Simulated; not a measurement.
# H8N4Na4, r2SCAN: a self-consistent calculation at fixed positions

Program: an electronic-structure code (development build), plane waves with its own PAW datasets. The cell is a slab in vacuum. It was generated, and needn't be a real material.

## Input

Lengths are in Å, energies in eV and positions fractional. Keys for the starting density, mixing and convergence are left out.

```yaml
crystal:
  lattice:
    - [5.875936, 0.0, 0.0]
    - [2.923914, -6.074599, 0.0]
    - [0.0, 0.0, 15.603424]
  atoms:
    - { symbol: H, position: [0.259797, 0.983695, 0.07212] }
    - { symbol: H, position: [0.270968, 0.140699, 0.009839] }
    - { symbol: H, position: [0.422666, 0.345519, 0.156739] }
    - { symbol: H, position: [0.62171, 0.116597, 0.171853] }
    - { symbol: H, position: [0.20937, 0.926546, 0.227125] }
    - { symbol: H, position: [0.203715, 0.792211, 0.282158] }
    - { symbol: H, position: [0.050663, 0.565641, 0.135365] }
    - { symbol: H, position: [0.849195, 0.790735, 0.120306] }
    - { symbol: "N", position: [0.21833, 0.027338, 0.016676] }
    - { symbol: "N", position: [0.596756, 0.279442, 0.197448] }
    - { symbol: "N", position: [0.269502, 0.866451, 0.286085] }
    - { symbol: "N", position: [0.907557, 0.644259, 0.098721] }
    - { symbol: Na, position: [0.654904, 0.624711, 0.227623] }
    - { symbol: Na, position: [0.855009, 0.140181, 0.327368] }
    - { symbol: Na, position: [0.832236, 0.274902, 0.060589] }
    - { symbol: Na, position: [0.32471, 0.236327, 0.308639] }
kpoints:
  mp_grid: { grid: [4, 3, 1], shift: [0.5, 0.5, 0.0] }
magnetization:
  spin_polarized: false
scf:
  occupations: { method: fermi_dirac }
  lower_state_search: "off"
hamiltonian:
  pseudopotentials: { kind: paw }
  xc: r2scan
basis:
  ecutwfc: 500
```

## Result

- Free energy: -7618.2270 eV per cell, -476.1392 eV per atom (its zero depends on the PAW datasets)
- Energy extrapolated to zero smearing: -7618.1468 eV per cell
- Valence electrons: 64
- k-points at the start of the run: 6
- Spin: not polarised

Electrons near each atom are the smooth valence density's integral over a sphere (radii in Å: H 0.66, N 1.02, Na 1.40). The spheres may overlap, only waves up to 11 Å⁻¹ are summed, and the values aren't ionic charges.

| Atom | Electrons |
|---|---|
| H 1 | 1.20 |
| H 2 | 1.12 |
| H 3 | 0.81 |
| H 4 | 0.82 |
| H 5 | 1.01 |
| H 6 | 1.65 |
| H 7 | 1.09 |
| H 8 | 1.10 |
| N 9 | 5.33 |
| N 10 | 5.03 |
| N 11 | 5.54 |
| N 12 | 5.26 |
| Na 13 | 8.32 |
| Na 14 | 8.27 |
| Na 15 | 8.28 |
| Na 16 | 8.22 |

Long-wave Fourier components of the smooth valence density, as its integral over the cell times exp(-iG·r), in electrons:

| h k l | d, Å | Re | Im |
|---|---|---|---|
| 0 0 1 | 15.603 | 16.1 | -46.3 |
| 0 0 2 | 7.802 | -15.9 | -6.17 |
| 0 1 0 | 6.075 | 4.91 | -13.7 |
| 0 1 1 | 5.661 | -10.3 | -2.36 |
| 0 1 -1 | 5.661 | 5.78 | -0.12 |
| 1 0 0 | 5.295 | 1.45 | 5.86 |
| 1 1 0 | 5.285 | 7.02 | -12.3 |
| 0 0 3 | 5.201 | 15.4 | 4.25 |
| 1 0 1 | 5.014 | 10.6 | 8.89 |
| 1 0 -1 | 5.014 | -0.25 | 1.59 |
| 1 1 1 | 5.006 | -5.56 | -13.0 |
| 1 1 -1 | 5.006 | 5.26 | -2.83 |
| 0 1 2 | 4.793 | 7.55 | 8.68 |
| 0 1 -2 | 4.793 | -2.39 | -11.9 |

This state isn't known to be the ground state.
